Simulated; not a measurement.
# Ca3CP, RPBE: a self-consistent calculation at fixed positions

Program: an electronic-structure code (development build), plane waves with its own PAW datasets. The cell is a known structure type with other elements put in, then strained and with its atoms displaced. It was generated, and needn't be a real material.

## Input

Lengths are in Å, energies in eV and positions fractional. Keys for the starting density, mixing and convergence are left out.

```yaml
crystal:
  lattice:
    - [4.673766, 0.001436, -0.081073]
    - [0.001436, 4.621645, -0.119417]
    - [-0.081073, -0.119417, 4.704585]
  atoms:
    - { symbol: Ca, position: [0.011781, 0.489577, 0.51266] }
    - { symbol: Ca, position: [0.5392, 0.974236, 0.478783] }
    - { symbol: Ca, position: [0.507481, 0.48148, 0.013672] }
    - { symbol: C, position: [0.498943, 0.491267, 0.49959] }
    - { symbol: P, position: [0.997556, 0.021782, 0.006491] }
kpoints:
  mp_grid: { grid: [4, 4, 4], shift: [0.0, 0.0, 0.5] }
magnetization:
  spin_polarized: false
scf:
  occupations: { method: cold, width: 0.0205 }
  lower_state_search: "off"
hamiltonian:
  pseudopotentials: { kind: paw }
  xc: rpbe
basis:
  ecutwfc: 420
```

## Result

- Free energy: -6475.3140 eV per cell, -1295.0628 eV per atom (its zero depends on the PAW datasets)
- Energy extrapolated to zero smearing: -6475.3140 eV per cell
- Valence electrons: 39
- k-points at the start of the run: 32
- Spin: not polarised

Electrons near each atom are the smooth valence density's integral over a sphere (radii in Å: Ca 1.40, C 1.06, P 1.39). The spheres may overlap, only waves up to 11 Å⁻¹ are summed, and the values aren't ionic charges.

| Atom | Electrons |
|---|---|
| Ca 1 | 8.69 |
| Ca 2 | 8.71 |
| Ca 3 | 8.67 |
| C 4 | 3.75 |
| P 5 | 4.34 |

Long-wave Fourier components of the smooth valence density, as its integral over the cell times exp(-iG·r), in electrons:

| h k l | d, Å | Re | Im |
|---|---|---|---|
| 0 0 1 | 4.698 | -7.51 | -1.21 |
| 1 0 0 | 4.672 | -7.34 | 1.67 |
| 0 1 0 | 4.617 | -7.60 | -0.84 |
| 0 1 -1 | 3.381 | -0.86 | -0.60 |
| 1 0 -1 | 3.371 | -1.36 | -2.42 |
| 1 -1 0 | 3.285 | -0.58 | 2.47 |
| 1 1 0 | 3.283 | -1.02 | 0.88 |
| 1 0 1 | 3.257 | -0.95 | 1.01 |
| 0 1 1 | 3.212 | -0.88 | -2.22 |
| 1 1 -1 | 2.771 | 14.8 | -0.18 |
| 1 -1 1 | 2.708 | 14.2 | -3.55 |
| 1 -1 -1 | 2.677 | 13.7 | -2.98 |
| 1 1 1 | 2.617 | 14.1 | -0.61 |
| 0 0 2 | 2.349 | 15.5 | -0.29 |

This state isn't known to be the ground state.
